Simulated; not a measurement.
# Re2As2O8, PBE: a self-consistent calculation at fixed positions

Program: an electronic-structure code (development build), plane waves with its own PAW datasets. The cell is a known structure type with other elements put in, then strained and with its atoms displaced. It was generated, and needn't be a real material.

## Input

Lengths are in Å, energies in eV and positions fractional. Keys for the starting density, mixing and convergence are left out.

```yaml
crystal:
  lattice:
    - [-3.299409, 3.439767, 2.809112]
    - [3.333028, -3.414937, 2.818926]
    - [3.259064, 3.374592, -2.781387]
  atoms:
    - { symbol: Re, position: [0.884238, 0.145799, 0.763586] }
    - { symbol: Re, position: [0.105403, 0.867568, 0.243176] }
    - { symbol: As, position: [0.631952, 0.409378, 0.27645] }
    - { symbol: As, position: [0.376222, 0.627219, 0.762327] }
    - { symbol: O, position: [0.610908, 0.185569, 0.41932] }
    - { symbol: O, position: [0.191427, 0.239888, 0.575287] }
    - { symbol: O, position: [0.280302, 0.201816, 0.072416] }
    - { symbol: O, position: [0.207371, 0.618086, 0.938552] }
    - { symbol: O, position: [0.368997, 0.796013, 0.550424] }
    - { symbol: O, position: [0.821726, 0.358843, 0.059146] }
    - { symbol: O, position: [0.733302, 0.825049, 0.944265] }
    - { symbol: O, position: [0.781993, 0.727655, 0.427177] }
kpoints:
  mp_grid: { grid: [4, 4, 4], shift: [0.5, 0.0, 0.0] }
magnetization:
  spin_polarized: false
scf:
  occupations: { method: fermi_dirac }
  lower_state_search: "off"
hamiltonian:
  pseudopotentials: { kind: paw }
  xc: pbe
basis:
  ecutwfc: 420
```

## Result

- Free energy: -35966.3981 eV per cell, -2997.1998 eV per atom (its zero depends on the PAW datasets)
- Energy extrapolated to zero smearing: -35966.2400 eV per cell
- Valence electrons: 108
- k-points at the start of the run: 32
- Spin: not polarised

Electrons near each atom are the smooth valence density's integral over a sphere (radii in Å: Re 1.40, As 1.40, O 0.95). The spheres may overlap, only waves up to 11 Å⁻¹ are summed, and the values aren't ionic charges.

| Atom | Electrons |
|---|---|
| Re 1 | 13.91 |
| Re 2 | 13.70 |
| As 3 | 18.98 |
| As 4 | 18.44 |
| O 5 | 5.90 |
| O 6 | 5.88 |
| O 7 | 5.97 |
| O 8 | 6.18 |
| O 9 | 5.82 |
| O 10 | 5.85 |
| O 11 | 5.97 |
| O 12 | 6.40 |

Long-wave Fourier components of the smooth valence density, as its integral over the cell times exp(-iG·r), in electrons:

| h k l | d, Å | Re | Im |
|---|---|---|---|
| 1 -1 0 | 4.766 | 2.05 | 1.91 |
| 0 0 1 | 4.709 | 0.84 | -1.24 |
| 1 0 0 | 4.357 | -2.14 | 0.45 |
| 0 1 -1 | 4.321 | -0.13 | -0.58 |
| 0 1 0 | 4.305 | -4.23 | 0.76 |
| 1 0 -1 | 4.255 | -1.82 | -1.42 |
| 1 -1 1 | 3.407 | -46.4 | 1.96 |
| 1 -1 -1 | 3.296 | 43.2 | 7.24 |
| 1 1 -1 | 2.814 | -0.84 | 1.39 |
| 2 -1 0 | 2.678 | 10.5 | 0.57 |
| 1 -2 1 | 2.673 | 13.2 | -0.41 |
| 1 0 1 | 2.670 | 15.4 | -0.87 |
| 1 -2 0 | 2.642 | 11.0 | 0.08 |
| 0 1 -2 | 2.641 | 12.6 | 3.13 |

This state isn't known to be the ground state.
